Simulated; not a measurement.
# Na7BeTe4, PBE: a self-consistent calculation at fixed positions

Program: an electronic-structure code (development build), plane waves with its own PAW datasets. The cell is a crystal's, with a point defect. It was generated, and needn't be a real material.

## Input

Lengths are in Å, energies in eV and positions fractional. Keys for the starting density, mixing and convergence are left out.

```yaml
crystal:
  lattice:
    - [-3.567719, 3.630324, 7.204079]
    - [3.604634, -3.628525, 7.221638]
    - [3.570151, 3.613399, 0.009679]
  atoms:
    - { symbol: Na, position: [0.099639, 0.15339, 0.478536] }
    - { symbol: Be, position: [0.124644, 0.658197, 0.993058] }
    - { symbol: Na, position: [0.599148, 0.132152, 0.039257] }
    - { symbol: Na, position: [0.626121, 0.624554, 0.47536] }
    - { symbol: Na, position: [0.358181, 0.372788, 0.491482] }
    - { symbol: Na, position: [0.328673, 0.906315, 0.983557] }
    - { symbol: Na, position: [0.888594, 0.348193, 0.001683] }
    - { symbol: Na, position: [0.869801, 0.88945, 0.486187] }
    - { symbol: Te, position: [0.993898, 0.994589, 0.992968] }
    - { symbol: Te, position: [0.98279, 0.526123, 0.498821] }
    - { symbol: Te, position: [0.507762, 0.006839, 0.494108] }
    - { symbol: Te, position: [0.488054, 0.513253, 0.979846] }
kpoints:
  mp_grid: { grid: [2, 2, 4], shift: [0.0, 0.0, 0.5] }
magnetization:
  spin_polarized: false
scf:
  occupations: { method: fermi_dirac }
  lower_state_search: "off"
hamiltonian:
  pseudopotentials: { kind: paw }
  xc: pbe
basis:
  ecutwfc: 420
```

## Result

- Free energy: -38424.4841 eV per cell, -3202.0403 eV per atom (its zero depends on the PAW datasets)
- Energy extrapolated to zero smearing: -38424.4431 eV per cell
- Valence electrons: 129
- k-points at the start of the run: 8
- Spin: not polarised

Electrons near each atom are the smooth valence density's integral over a sphere (radii in Å: Na 1.40, Be 1.31, Te 1.40). The spheres may overlap, only waves up to 11 Å⁻¹ are summed, and the values aren't ionic charges.

| Atom | Electrons |
|---|---|
| Na 1 | 8.25 |
| Be 2 | 1.14 |
| Na 3 | 8.30 |
| Na 4 | 8.27 |
| Na 5 | 8.25 |
| Na 6 | 8.28 |
| Na 7 | 8.27 |
| Na 8 | 8.30 |
| Te 9 | 14.21 |
| Te 10 | 14.12 |
| Te 11 | 14.21 |
| Te 12 | 14.13 |

Long-wave Fourier components of the smooth valence density, as its integral over the cell times exp(-iG·r), in electrons:

| h k l | d, Å | Re | Im |
|---|---|---|---|
| 0 1 0 | 8.344 | 6.52 | -5.12 |
| 1 0 0 | 8.317 | -1.99 | 4.24 |
| 1 1 0 | 7.213 | 0.09 | -3.75 |
| 1 -1 0 | 5.102 | 7.68 | -0.70 |
| 0 0 1 | 5.079 | -6.82 | -2.82 |
| 1 0 1 | 4.358 | -1.66 | -0.84 |
| 1 2 0 | 4.356 | 2.65 | 7.32 |
| 0 1 -1 | 4.353 | 8.57 | -3.17 |
| 2 1 0 | 4.344 | -2.50 | -9.60 |
| 0 1 1 | 4.324 | 4.76 | -7.00 |
| 1 0 -1 | 4.312 | -6.35 | -1.33 |
| 0 2 0 | 4.172 | 45.0 | -0.11 |
| 1 1 1 | 4.160 | 50.3 | -4.87 |
| 2 0 0 | 4.158 | 47.1 | 9.84 |

This state isn't known to be the ground state.
